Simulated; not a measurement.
# Sm2Na4, PBE: a self-consistent calculation at fixed positions

Program: an electronic-structure code (development build), plane waves with its own PAW datasets. The cell is a known structure type with other elements put in, then strained and with its atoms displaced. It was generated, and needn't be a real material.

## Input

Lengths are in Å, energies in eV and positions fractional. Keys for the starting density, mixing and convergence are left out.

```yaml
crystal:
  lattice:
    - [-0.084963, 3.791138, 0.055424]
    - [5.072458, -2.012756, -0.047655]
    - [-0.929639, 1.806043, -7.243109]
  atoms:
    - { symbol: Sm, position: [0.177925, 0.114916, 0.794673] }
    - { symbol: Sm, position: [0.853029, 0.889672, 0.197883] }
    - { symbol: Na, position: [0.38839, 0.686305, 0.901147] }
    - { symbol: Na, position: [0.599075, 0.282393, 0.098076] }
    - { symbol: Na, position: [0.863505, 0.236633, 0.522769] }
    - { symbol: Na, position: [0.135678, 0.758377, 0.477531] }
kpoints:
  mp_grid: { grid: [5, 4, 3], shift: [0.0, 0.0, 0.5] }
magnetization:
  spin_polarized: false
scf:
  occupations: { method: fermi_dirac }
  lower_state_search: "off"
hamiltonian:
  pseudopotentials: { kind: paw }
  xc: pbe
basis:
  ecutwfc: 420
```

## Result

- Free energy: -22419.1599 eV per cell, -3736.5267 eV per atom (its zero depends on the PAW datasets)
- Energy extrapolated to zero smearing: -22418.2964 eV per cell
- Valence electrons: 68
- k-points at the start of the run: 31
- Spin: not polarised

Electrons near each atom are the smooth valence density's integral over a sphere (radii in Å: Sm 1.40, Na 1.40). The spheres may overlap, only waves up to 11 Å⁻¹ are summed, and the values aren't ionic charges.

| Atom | Electrons |
|---|---|
| Sm 1 | 13.90 |
| Sm 2 | 13.90 |
| Na 3 | 8.59 |
| Na 4 | 8.62 |
| Na 5 | 8.54 |
| Na 6 | 8.52 |

Long-wave Fourier components of the smooth valence density, as its integral over the cell times exp(-iG·r), in electrons:

| h k l | d, Å | Re | Im |
|---|---|---|---|
| 0 0 1 | 7.272 | 5.56 | 0.25 |
| 0 1 0 | 4.991 | 15.3 | -0.71 |
| 0 1 -1 | 4.362 | -7.45 | 0.74 |
| 0 1 1 | 3.905 | 7.63 | -1.00 |
| 0 0 2 | 3.636 | 1.75 | -0.77 |
| 1 -1 1 | 3.506 | 8.17 | -0.13 |
| 1 -1 0 | 3.482 | 3.75 | -1.12 |
| 1 0 0 | 3.442 | 8.23 | -1.41 |
| 1 0 1 | 3.337 | 3.96 | -1.54 |
| 0 1 -2 | 3.119 | -2.36 | 2.18 |
| 1 0 -1 | 2.926 | -31.0 | 0.83 |
| 1 -1 2 | 2.910 | -29.3 | 1.16 |
| 1 -1 -1 | 2.870 | 13.4 | -0.30 |
| 0 1 2 | 2.786 | -19.4 | -1.48 |

This state isn't known to be the ground state.
